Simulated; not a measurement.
# NiN2C2S2, HSE06: a self-consistent calculation at fixed positions

Program: an electronic-structure code (development build), plane waves with its own PAW datasets. The cell is a known structure type with other elements put in, at an estimated volume. It was generated, and needn't be a real material.

## Input

Lengths are in Å, energies in eV and positions fractional. Keys for the starting density, mixing and convergence are left out.

```yaml
crystal:
  lattice:
    - [0.0, 3.713723, 0.0]
    - [5.313115, -1.856861, 0.0]
    - [1.740053, 0.0, -5.896937]
  atoms:
    - { symbol: Ni, position: [0.0, 0.0, 0.0] }
    - { symbol: "N", position: [0.86201, 0.72402, 0.82944] }
    - { symbol: "N", position: [0.13799, 0.27598, 0.17056] }
    - { symbol: C, position: [0.7618, 0.5236, 0.7829] }
    - { symbol: C, position: [0.2382, 0.4764, 0.2171] }
    - { symbol: S, position: [0.6218, 0.2436, 0.739] }
    - { symbol: S, position: [0.3782, 0.7564, 0.261] }
kpoints:
  mp_grid: { grid: [4, 2, 2], shift: [0, 0, 0] }
magnetization:
  spin_polarized: false
scf:
  occupations: { method: methfessel_paxton, width: 0.0175 }
hamiltonian:
  pseudopotentials: { kind: paw }
  xc: hse06
basis:
  ecutwfc: 420
```

## Result

The hybrid ran on the mesh above. Its free energy and density were then corrected to a 5×4×3 mesh, by adding the change that a PBE run showed between the two meshes.

- Free energy: -8909.9795 eV per cell, -1272.8542 eV per atom (its zero depends on the PAW datasets)
- Valence electrons: 48
- k-points at the start of the run: 12
- Spin: not polarised

Electrons near each atom are the smooth valence density's integral over a sphere (radii in Å: Ni 1.38, N 1.02, C 1.06, S 1.32). The spheres may overlap, only waves up to 11 Å⁻¹ are summed, and the values aren't ionic charges.

| Atom | Electrons |
|---|---|
| Ni 1 | 17.42 |
| N 2 | 5.32 |
| N 3 | 5.32 |
| C 4 | 4.89 |
| C 5 | 4.89 |
| S 6 | 5.79 |
| S 7 | 5.79 |

Long-wave Fourier components of the smooth valence density, as its integral over the cell times exp(-iG·r), in electrons:

| h k l | d, Å | Re | Im |
|---|---|---|---|
| 0 0 1 | 5.897 | 21.5 | 0.00 |
| 0 1 0 | 5.096 | 8.65 | 0.00 |
| 0 1 1 | 4.544 | 13.8 | 0.00 |
| 1 0 0 | 3.489 | 15.0 | 0.00 |
| 1 -1 0 | 3.489 | 15.0 | 0.00 |
| 0 1 -1 | 3.408 | 13.5 | 0.00 |
| 1 0 1 | 3.139 | 3.26 | 0.00 |
| 1 -1 -1 | 3.139 | 3.23 | 0.00 |
| 0 0 2 | 2.949 | 1.00 | 0.00 |
| 0 1 2 | 2.938 | 11.4 | 0.00 |
| 1 0 -1 | 2.883 | 27.3 | 0.00 |
| 1 -1 1 | 2.883 | 27.3 | 0.00 |
| 0 2 1 | 2.625 | 14.2 | 0.00 |
| 0 2 0 | 2.548 | 6.42 | 0.00 |

This state isn't known to be the ground state.
